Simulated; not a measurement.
# Co2C2O6, r2SCAN: a self-consistent calculation at fixed positions

Program: an electronic-structure code (development build), plane waves with its own PAW datasets. The cell is strained, with displaced atoms. It was generated, and needn't be a real material.

## Input

Lengths are in Å, energies in eV and positions fractional. Keys for the starting density, mixing and convergence are left out.

```yaml
crystal:
  lattice:
    - [4.716595, 0.093189, -0.003886]
    - [-2.277593, 4.081161, -0.157236]
    - [-0.057961, -2.948486, 5.195614]
  atoms:
    - { symbol: Co, position: [0.990849, 0.024828, 0.030578] }
    - { symbol: Co, position: [0.488351, 0.98235, 0.503716] }
    - { symbol: C, position: [0.230928, 0.474489, 0.730277] }
    - { symbol: C, position: [0.732166, 0.509884, 0.269132] }
    - { symbol: O, position: [0.966107, 0.226629, 0.754511] }
    - { symbol: O, position: [0.528484, 0.525252, 0.764283] }
    - { symbol: O, position: [0.226986, 0.782994, 0.758806] }
    - { symbol: O, position: [0.019401, 0.780592, 0.251931] }
    - { symbol: O, position: [0.453414, 0.473644, 0.234095] }
    - { symbol: O, position: [0.744756, 0.253785, 0.263332] }
kpoints:
  mp_grid: { grid: [5, 5, 4], shift: [0.5, 0.0, 0.5] }
magnetization:
  spin_polarized: false
scf:
  occupations: { method: fermi_dirac }
  lower_state_search: "off"
hamiltonian:
  pseudopotentials: { kind: paw }
  xc: r2scan
basis:
  ecutwfc: 500
```

## Result

- Free energy: -14171.3135 eV per cell, -1417.1314 eV per atom (its zero depends on the PAW datasets)
- Energy extrapolated to zero smearing: -14171.1734 eV per cell
- Valence electrons: 78
- k-points at the start of the run: 50
- Spin: not polarised

Electrons near each atom are the smooth valence density's integral over a sphere (radii in Å: Co 1.39, C 1.06, O 0.95). The spheres may overlap, only waves up to 11 Å⁻¹ are summed, and the values aren't ionic charges.

| Atom | Electrons |
|---|---|
| Co 1 | 16.41 |
| Co 2 | 16.20 |
| C 3 | 5.42 |
| C 4 | 6.05 |
| O 5 | 5.90 |
| O 6 | 5.92 |
| O 7 | 5.81 |
| O 8 | 5.81 |
| O 9 | 6.06 |
| O 10 | 6.08 |

Long-wave Fourier components of the smooth valence density, as the integral over the cell of the density times exp(-iG·r), in electrons:

| h k l | d, Å | Re | Im |
|---|---|---|---|
| 0 0 1 | 5.078 | -0.04 | -2.46 |
| 0 1 -1 | 4.053 | 0.94 | -1.82 |
| 1 0 0 | 3.976 | 0.78 | -0.29 |
| 1 -1 0 | 3.854 | 0.45 | 1.95 |
| 1 0 -1 | 3.713 | 15.3 | 2.77 |
| 1 -1 1 | 3.615 | 15.7 | -1.03 |
| 0 1 0 | 3.510 | 14.9 | -0.96 |
| 0 1 -2 | 2.909 | 33.8 | 4.80 |
| 1 0 1 | 2.757 | 31.6 | -0.64 |
| 1 -1 -1 | 2.715 | 33.5 | 5.17 |
| 0 0 2 | 2.539 | -4.52 | -3.53 |
| 1 0 -2 | 2.505 | -0.33 | 3.20 |
| 1 -1 2 | 2.475 | 0.26 | -0.93 |
| 1 1 -1 | 2.413 | 15.0 | 3.43 |

This state isn't known to be the ground state. Spin polarisation was switched off, and a magnetic state may lie much lower.
